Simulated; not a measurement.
# AuLi2SbH, r2SCAN: a self-consistent calculation at fixed positions

Program: an electronic-structure code (development build), plane waves with its own PAW datasets. The cell is a crystal's, with a point defect. It was generated, and needn't be a real material.

## Input

Lengths are in Å, energies in eV and positions fractional. Keys for the starting density, mixing and convergence are left out.

```yaml
crystal:
  lattice:
    - [0.090902, 3.317974, 3.324113]
    - [3.50236, 0.092965, 3.32205]
    - [3.529087, 3.342637, 0.066239]
  atoms:
    - { symbol: Au, position: [0.749339, 0.761913, 0.720883] }
    - { symbol: Li, position: [0.509927, 0.513359, 0.524176] }
    - { symbol: Sb, position: [0.023996, 0.993733, 0.97131] }
    - { symbol: Li, position: [0.273808, 0.278192, 0.231567] }
    - { symbol: H, position: [0.646736, 0.343456, 0.123501] }
kpoints:
  mp_grid: { grid: [5, 5, 5], shift: [0.0, 0.5, 0.0] }
magnetization:
  spin_polarized: false
scf:
  occupations: { method: fermi_dirac }
  lower_state_search: "off"
hamiltonian:
  pseudopotentials: { kind: paw }
  xc: r2scan
basis:
  ecutwfc: 500
```

## Result

- Free energy: -20089.1351 eV per cell, -4017.8270 eV per atom (its zero depends on the PAW datasets)
- Energy extrapolated to zero smearing: -20089.1121 eV per cell
- Valence electrons: 41
- k-points at the start of the run: 63
- Spin: not polarised

Electrons near each atom are the smooth valence density's integral over a sphere (radii in Å: Au 1.40, Li 1.40, Sb 1.40, H 0.66). The spheres may overlap, only waves up to 11 Å⁻¹ are summed, and the values aren't ionic charges.

| Atom | Electrons |
|---|---|
| Au 1 | 17.91 |
| Li 2 | 2.62 |
| Sb 3 | 13.22 |
| Li 4 | 2.81 |
| H 5 | 0.68 |

Long-wave Fourier components of the smooth valence density, as its integral over the cell times exp(-iG·r), in electrons:

| h k l | d, Å | Re | Im |
|---|---|---|---|
| 1 1 1 | 3.958 | 11.4 | -11.3 |
| 0 0 1 | 3.854 | 6.59 | 13.4 |
| 1 0 0 | 3.821 | 7.53 | 11.1 |
| 0 1 0 | 3.814 | 8.74 | 11.9 |
| 0 1 1 | 3.468 | -4.15 | 0.30 |
| 1 1 0 | 3.289 | -2.35 | 0.29 |
| 1 0 1 | 3.282 | -2.86 | -1.71 |
| 1 1 2 | 2.426 | 19.1 | 3.05 |
| 1 2 1 | 2.409 | 18.8 | -0.29 |
| 1 0 -1 | 2.365 | 18.2 | -4.14 |
| 2 1 1 | 2.347 | 18.8 | -0.11 |
| 1 -1 0 | 2.344 | 18.9 | -1.03 |
| 0 1 -1 | 2.300 | 18.4 | -4.07 |
| 1 2 2 | 2.106 | 2.12 | 8.72 |

This state isn't known to be the ground state.
